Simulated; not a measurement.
# C3H4F4, BLYP: a self-consistent calculation at fixed positions

Program: an electronic-structure code (development build), plane waves with its own PAW datasets. The system is an isolated atom, molecule or cluster in a periodic box.

## Input

Lengths are in Å, energies in eV and positions fractional. Keys for the starting density, mixing and convergence are left out.

```yaml
crystal:
  lattice:
    - [13.511608, 0.0, 0.0]
    - [0.0, 13.570784, 0.0]
    - [0.0, 0.0, 14.988584]
  atoms:
    - { symbol: C, position: [0.523027284, 0.467040924, 0.410406112] }
    - { symbol: C, position: [0.475198432, 0.511259075, 0.492868536] }
    - { symbol: C, position: [0.545489343, 0.501968137, 0.572903483] }
    - { symbol: H, position: [0.543675882, 0.391819241, 0.423605475] }
    - { symbol: F, position: [0.60601602, 0.517441239, 0.391395001] }
    - { symbol: H, position: [0.475128913, 0.474085753, 0.354756288] }
    - { symbol: F, position: [0.393535286, 0.462169302, 0.509727536] }
    - { symbol: F, position: [0.454810056, 0.608180759, 0.476980338] }
    - { symbol: F, position: [0.496389555, 0.526947877, 0.645243712] }
    - { symbol: H, position: [0.606464714, 0.547572838, 0.562296499] }
    - { symbol: H, position: [0.568749454, 0.429301594, 0.575943242] }
kpoints:
  mp_grid: { grid: [1, 1, 1], shift: [0.0, 0.0, 0.0] }
magnetization:
  spin_polarized: false
scf:
  occupations: { method: gaussian, width: 0.0211 }
  lower_state_search: "off"
hamiltonian:
  pseudopotentials: { kind: paw }
  xc: blyp
basis:
  ecutwfc: 420
```

## Result

- Free energy: -4059.8906 eV per cell, -369.0810 eV per atom (its zero depends on the PAW datasets)
- Energy extrapolated to zero smearing: -4059.8906 eV per cell
- Valence electrons: 44
- k-points at the start of the run: 1
- Spin: not polarised

Electrons near each atom are the smooth valence density's integral over a sphere (radii in Å: C 1.06, H 0.66, F 0.96). The spheres may overlap, only waves up to 11 Å⁻¹ are summed, and the values aren't ionic charges.

| Atom | Electrons |
|---|---|
| C 1 | 5.08 |
| C 2 | 5.46 |
| C 3 | 5.24 |
| H 4 | 0.91 |
| F 5 | 6.86 |
| H 6 | 0.93 |
| F 7 | 6.89 |
| F 8 | 6.84 |
| F 9 | 6.89 |
| H 10 | 0.95 |
| H 11 | 0.97 |

Long-wave Fourier components of the smooth valence density, as its integral over the cell times exp(-iG·r), in electrons:

| h k l | d, Å | Re | Im |
|---|---|---|---|
| 0 0 1 | 14.989 | -37.3 | -0.36 |
| 0 1 0 | 13.571 | -40.8 | 3.41 |
| 1 0 0 | 13.512 | -39.3 | -0.02 |
| 0 1 1 | 10.060 | 33.9 | -2.87 |
| 0 1 -1 | 10.060 | 34.8 | -3.05 |
| 1 0 1 | 10.036 | 35.4 | 0.74 |
| 1 0 -1 | 10.036 | 30.9 | 1.58 |
| 1 1 0 | 9.575 | 36.4 | -3.77 |
| 1 -1 0 | 9.575 | 36.3 | 3.00 |
| 1 1 1 | 8.069 | -32.2 | 2.89 |
| 1 1 -1 | 8.069 | -28.8 | 1.60 |
| 1 -1 1 | 8.069 | -33.2 | -3.02 |
| 1 -1 -1 | 8.069 | -27.6 | -4.38 |
| 0 0 2 | 7.494 | 21.5 | 2.17 |

This state isn't known to be the ground state.
